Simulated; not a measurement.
# Cu2P4Ho2, PBE: a self-consistent calculation at fixed positions

Program: an electronic-structure code (development build), plane waves with its own PAW datasets. The cell matches entry 1531904 of the Crystallography Open Database, at 0.998 times its volume per atom.

## Input

Lengths are in Å, energies in eV and positions fractional. Keys for the starting density, mixing and convergence are left out.

```yaml
crystal:
  lattice:
    - [2.635048, 2.651039, 0.0]
    - [2.635048, -2.651039, 0.0]
    - [0.0, 0.0, -9.639687]
  atoms:
    - { symbol: Cu, position: [0.25, 0.25, 0.5] }
    - { symbol: Cu, position: [0.75, 0.75, 0.5] }
    - { symbol: P, position: [0.25, 0.25, 0.0] }
    - { symbol: P, position: [0.75, 0.75, 0.0] }
    - { symbol: Ho, position: [0.25, 0.75, 0.765] }
    - { symbol: Ho, position: [0.75, 0.25, 0.235] }
    - { symbol: P, position: [0.25, 0.75, 0.3403] }
    - { symbol: P, position: [0.75, 0.25, 0.6597] }
kpoints:
  mp_grid: { grid: [5, 5, 2], shift: [0.5, 0.5, 0.0] }
magnetization:
  spin_polarized: false
scf:
  occupations: { method: fermi_dirac }
  lower_state_search: "off"
hamiltonian:
  pseudopotentials: { kind: paw }
  xc: pbe
basis:
  ecutwfc: 420
```

## Result

- Free energy: -38913.4750 eV per cell, -4864.1844 eV per atom (its zero depends on the PAW datasets)
- Energy extrapolated to zero smearing: -38912.8470 eV per cell
- Valence electrons: 100
- k-points at the start of the run: 18
- Spin: not polarised

Electrons near each atom are the smooth valence density's integral over a sphere (radii in Å: Cu 1.40, P 1.39, Ho 1.40). The spheres may overlap, only waves up to 11 Å⁻¹ are summed, and the values aren't ionic charges.

| Atom | Electrons |
|---|---|
| Cu 1 | 18.89 |
| Cu 2 | 18.89 |
| P 3 | 4.45 |
| P 4 | 4.45 |
| Ho 5 | 19.09 |
| Ho 6 | 19.09 |
| P 7 | 4.72 |
| P 8 | 4.72 |

Long-wave Fourier components of the smooth valence density, as its integral over the cell times exp(-iG·r), in electrons:

| h k l | d, Å | Re | Im |
|---|---|---|---|
| 0 0 1 | 9.640 | -28.9 | 0.00 |
| 0 0 2 | 4.820 | 3.77 | 0.00 |
| 0 1 1 | 3.485 | -25.6 | 0.00 |
| 0 1 -1 | 3.485 | 25.6 | 0.00 |
| 1 0 1 | 3.485 | 25.6 | 0.00 |
| 1 0 -1 | 3.485 | -25.6 | 0.00 |
| 0 0 3 | 3.213 | -29.9 | 0.00 |
| 0 1 2 | 2.954 | -8.15 | 0.00 |
| 0 1 -2 | 2.954 | 8.15 | 0.00 |
| 1 0 2 | 2.954 | 8.15 | 0.00 |
| 1 0 -2 | 2.954 | -8.15 | 0.00 |
| 1 -1 0 | 2.651 | 2.67 | 0.00 |
| 1 1 0 | 2.635 | -2.71 | 0.00 |
| 1 -1 1 | 2.556 | -25.5 | 0.00 |

This state isn't known to be the ground state.
